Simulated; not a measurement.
# Te4S2Se2, a composed functional: a self-consistent calculation at fixed positions

Program: an electronic-structure code (development build), plane waves with its own PAW datasets. The cell is a known structure type with other elements put in, at an estimated volume. It was generated, and needn't be a real material.

## Input

Lengths are in Å, energies in eV and positions fractional. Keys for the starting density, mixing and convergence are left out.

```yaml
crystal:
  lattice:
    - [4.130857, 0.0, 0.0]
    - [2.065429, -12.147299, 0.0]
    - [0.0, 0.0, -4.129888]
  atoms:
    - { symbol: Te, position: [0.57264, 0.85472, 0.75] }
    - { symbol: Te, position: [0.42736, 0.14528, 0.25] }
    - { symbol: Te, position: [0.92749, 0.14502, 0.75] }
    - { symbol: Te, position: [0.07251, 0.85498, 0.25] }
    - { symbol: S, position: [0.1772, 0.6456, 0.75] }
    - { symbol: S, position: [0.8228, 0.3544, 0.25] }
    - { symbol: Se, position: [0.29636, 0.40728, 0.75] }
    - { symbol: Se, position: [0.70364, 0.59272, 0.25] }
kpoints:
  mp_grid: { grid: [5, 2, 4], shift: [0.0, 0.5, 0.0] }
magnetization:
  spin_polarized: false
scf:
  occupations: { method: fermi_dirac, width: 0.0293 }
  lower_state_search: "off"
hamiltonian:
  pseudopotentials: { kind: paw }
  xc:
    exchange: { pbe: { weight: 1.0, kappa: 1.047, mu: 0.1376 } }
    correlation: { pbe: { weight: 1.0, beta: 0.0393 } }
basis:
  ecutwfc: 420
```

## Result

- Free energy: -40328.5172 eV per cell, -5041.0646 eV per atom (its zero depends on the PAW datasets)
- Energy extrapolated to zero smearing: -40328.5027 eV per cell
- Valence electrons: 108
- k-points at the start of the run: 15
- Spin: not polarised

Electrons near each atom are the smooth valence density's integral over a sphere (radii in Å: Te 1.40, S 1.32, Se 1.40). The spheres may overlap, only waves up to 11 Å⁻¹ are summed, and the values aren't ionic charges.

| Atom | Electrons |
|---|---|
| Te 1 | 14.07 |
| Te 2 | 14.07 |
| Te 3 | 14.06 |
| Te 4 | 14.06 |
| S 5 | 4.86 |
| S 6 | 4.86 |
| Se 7 | 14.54 |
| Se 8 | 14.54 |

Long-wave Fourier components of the smooth valence density, as its integral over the cell times exp(-iG·r), in electrons:

| h k l | d, Å | Re | Im |
|---|---|---|---|
| 0 1 0 | 12.147 | 4.70 | 0.00 |
| 0 2 0 | 6.074 | -4.88 | 0.00 |
| 1 1 0 | 4.072 | -3.96 | 0.00 |
| 1 0 0 | 4.072 | -3.96 | 0.00 |
| 0 3 0 | 4.049 | -31.0 | 0.00 |
| 0 1 1 | 3.910 | 7.99 | 0.00 |
| 0 1 -1 | 3.910 | -7.99 | 0.00 |
| 1 -1 0 | 3.680 | 12.0 | 0.00 |
| 1 2 0 | 3.680 | 12.0 | 0.00 |
| 0 2 1 | 3.415 | -15.5 | 0.00 |
| 0 2 -1 | 3.415 | 15.5 | 0.00 |
| 1 -2 0 | 3.147 | -17.9 | 0.00 |
| 1 3 0 | 3.147 | -17.9 | 0.00 |
| 0 4 0 | 3.037 | -52.3 | 0.00 |

This state isn't known to be the ground state.
